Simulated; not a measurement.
# W2O4, PBE +U: a self-consistent calculation at fixed positions

Program: an electronic-structure code (development build), plane waves with its own PAW datasets. The cell is a known structure type with other elements put in, at an estimated volume. It was generated, and needn't be a real material.

## Input

Lengths are in Å, energies in eV and positions fractional. Keys for the starting density, mixing and convergence are left out.

```yaml
crystal:
  lattice:
    - [4.62450642, 0.0, 0.0]
    - [0.0, 4.62450642, 0.0]
    - [0.0, 0.0, 3.03992705]
  atoms:
    - { symbol: W, position: [0.0, 0.0, 0.0], spin: 2.0 }
    - { symbol: W, position: [0.5, 0.5, 0.5], spin: 2.0 }
    - { symbol: O, position: [0.304, 0.304, 0.0] }
    - { symbol: O, position: [0.696, 0.696, 0.0] }
    - { symbol: O, position: [0.804, 0.196, 0.5] }
    - { symbol: O, position: [0.196, 0.804, 0.5] }
kpoints:
  mp_grid: { grid: [4, 4, 6], shift: [0.0, 0.0, 0.5] }
magnetization:
  spin_polarized: true
scf:
  occupations: { method: fermi_dirac }
hamiltonian:
  pseudopotentials: { kind: paw }
  xc: pbe
  hubbard:
    projectors: all-electron-ortho-atomic
    sites: [{ species: W, l: d, u_eff: 3.64 }]
basis:
  ecutwfc: 420
```

## Result

- Free energy: -23032.2024 eV per cell, -3838.7004 eV per atom (its zero depends on the PAW datasets)
- Energy extrapolated to zero smearing: -23032.1866 eV per cell
- Valence electrons: 52
- k-points at the start of the run: 18
- Spin: collinear
- Total spin moment of the cell: about 4.0 μB

Electrons near each atom are the smooth valence density's integral over a sphere (radii in Å: W 1.40, O 0.95). The spheres may overlap, only waves up to 11 Å⁻¹ are summed, and the values aren't ionic charges. The spin moments are the program's own, from other spheres that don't overlap.

| Atom | Electrons | Spin moment, μB |
|---|---|---|
| W 1 | 13.16 | 0.99 |
| W 2 | 13.16 | 0.99 |
| O 3 | 5.90 | -0.01 |
| O 4 | 5.90 | -0.01 |
| O 5 | 5.90 | -0.01 |
| O 6 | 5.90 | -0.01 |

Long-wave Fourier components of the smooth valence density, as its integral over the cell times exp(-iG·r), in electrons:

| h k l | d, Å | Re | Im |
|---|---|---|---|
| 1 1 0 | 3.270 | 17.9 | 0.00 |
| 1 -1 0 | 3.270 | 17.9 | 0.00 |
| 0 1 1 | 2.540 | 6.50 | 0.00 |
| 0 1 -1 | 2.540 | 6.50 | 0.00 |
| 1 0 1 | 2.540 | 6.50 | 0.00 |
| 1 0 -1 | 2.540 | 6.50 | 0.00 |
| 0 2 0 | 2.312 | -0.89 | 0.00 |
| 2 0 0 | 2.312 | -0.89 | 0.00 |
| 1 1 1 | 2.227 | -12.4 | 0.00 |
| 1 1 -1 | 2.227 | -12.4 | 0.00 |
| 1 -1 1 | 2.227 | 12.4 | 0.00 |
| 1 -1 -1 | 2.227 | 12.4 | 0.00 |
| 1 2 0 | 2.068 | 7.60 | 0.00 |
| 1 -2 0 | 2.068 | -7.60 | 0.00 |

This state isn't known to be the ground state.
